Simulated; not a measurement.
# Bi2Pd4O8Li2, r2SCAN: a self-consistent calculation at fixed positions

Program: an electronic-structure code (development build), plane waves with its own PAW datasets. The cell is strained, with displaced atoms. It was generated, and needn't be a real material.

## Input

Lengths are in Å, energies in eV and positions fractional. Keys for the starting density, mixing and convergence are left out.

```yaml
crystal:
  lattice:
    - [6.65825, -0.066712, 0.035613]
    - [-0.066712, 6.636984, 0.057919]
    - [0.022446, 0.036504, 4.241486]
  atoms:
    - { symbol: Bi, position: [0.239452, 0.257461, 0.497464] }
    - { symbol: Bi, position: [0.763701, 0.733391, 0.500154] }
    - { symbol: Pd, position: [0.996134, 0.006114, 0.999291] }
    - { symbol: Pd, position: [0.511355, 0.999514, 0.005276] }
    - { symbol: Pd, position: [0.500661, 0.505359, 0.980492] }
    - { symbol: Pd, position: [0.995657, 0.496788, 0.007131] }
    - { symbol: O, position: [0.243115, 0.9784, 0.235995] }
    - { symbol: O, position: [0.522709, 0.250856, 0.234011] }
    - { symbol: O, position: [0.243662, 0.520634, 0.265737] }
    - { symbol: O, position: [0.994605, 0.248747, 0.215852] }
    - { symbol: O, position: [0.759149, 0.013104, 0.766228] }
    - { symbol: O, position: [0.020205, 0.754969, 0.768741] }
    - { symbol: O, position: [0.764228, 0.465549, 0.753146] }
    - { symbol: O, position: [0.467699, 0.751147, 0.763304] }
    - { symbol: Li, position: [0.752333, 0.254811, 0.475544] }
    - { symbol: Li, position: [0.248002, 0.760088, 0.486615] }
kpoints:
  mp_grid: { grid: [3, 3, 4], shift: [0.5, 0.0, 0.5] }
magnetization:
  spin_polarized: false
scf:
  occupations: { method: gaussian, width: 0.0677 }
  lower_state_search: "off"
hamiltonian:
  pseudopotentials: { kind: paw }
  xc: r2scan
basis:
  ecutwfc: 500
```

## Result

- Free energy: -57718.7424 eV per cell, -3607.4214 eV per atom (its zero depends on the PAW datasets)
- Energy extrapolated to zero smearing: -57718.7424 eV per cell
- Valence electrons: 156
- k-points at the start of the run: 18
- Spin: not polarised

Electrons near each atom are the smooth valence density's integral over a sphere (radii in Å: Bi 1.40, Pd 1.40, O 0.95, Li 1.40). The spheres may overlap, only waves up to 11 Å⁻¹ are summed, and the values aren't ionic charges.

| Atom | Electrons |
|---|---|
| Bi 1 | 13.20 |
| Bi 2 | 13.06 |
| Pd 3 | 18.26 |
| Pd 4 | 17.88 |
| Pd 5 | 17.84 |
| Pd 6 | 18.16 |
| O 7 | 5.80 |
| O 8 | 5.80 |
| O 9 | 5.83 |
| O 10 | 5.96 |
| O 11 | 5.84 |
| O 12 | 5.84 |
| O 13 | 5.85 |
| O 14 | 5.80 |
| Li 15 | 4.10 |
| Li 16 | 4.45 |

Long-wave Fourier components of the smooth valence density, as its integral over the cell times exp(-iG·r), in electrons:

| h k l | d, Å | Re | Im |
|---|---|---|---|
| 1 0 0 | 6.657 | 3.41 | 1.11 |
| 0 1 0 | 6.635 | -1.43 | -0.58 |
| 1 -1 0 | 4.748 | 11.5 | 1.42 |
| 1 1 0 | 4.653 | -11.5 | -1.04 |
| 0 0 1 | 4.241 | 34.6 | 0.09 |
| 0 1 1 | 3.602 | -14.0 | -2.02 |
| 1 0 1 | 3.595 | -17.3 | 1.01 |
| 1 0 -1 | 3.559 | 16.1 | 3.58 |
| 0 1 -1 | 3.545 | 19.3 | 0.23 |
| 2 0 0 | 3.329 | 27.7 | 0.00 |
| 0 2 0 | 3.318 | 27.6 | -0.22 |
| 1 -1 -1 | 3.170 | -12.4 | 0.74 |
| 1 1 1 | 3.166 | 13.0 | 2.15 |
| 1 -1 1 | 3.155 | -12.9 | 4.45 |

This state isn't known to be the ground state.
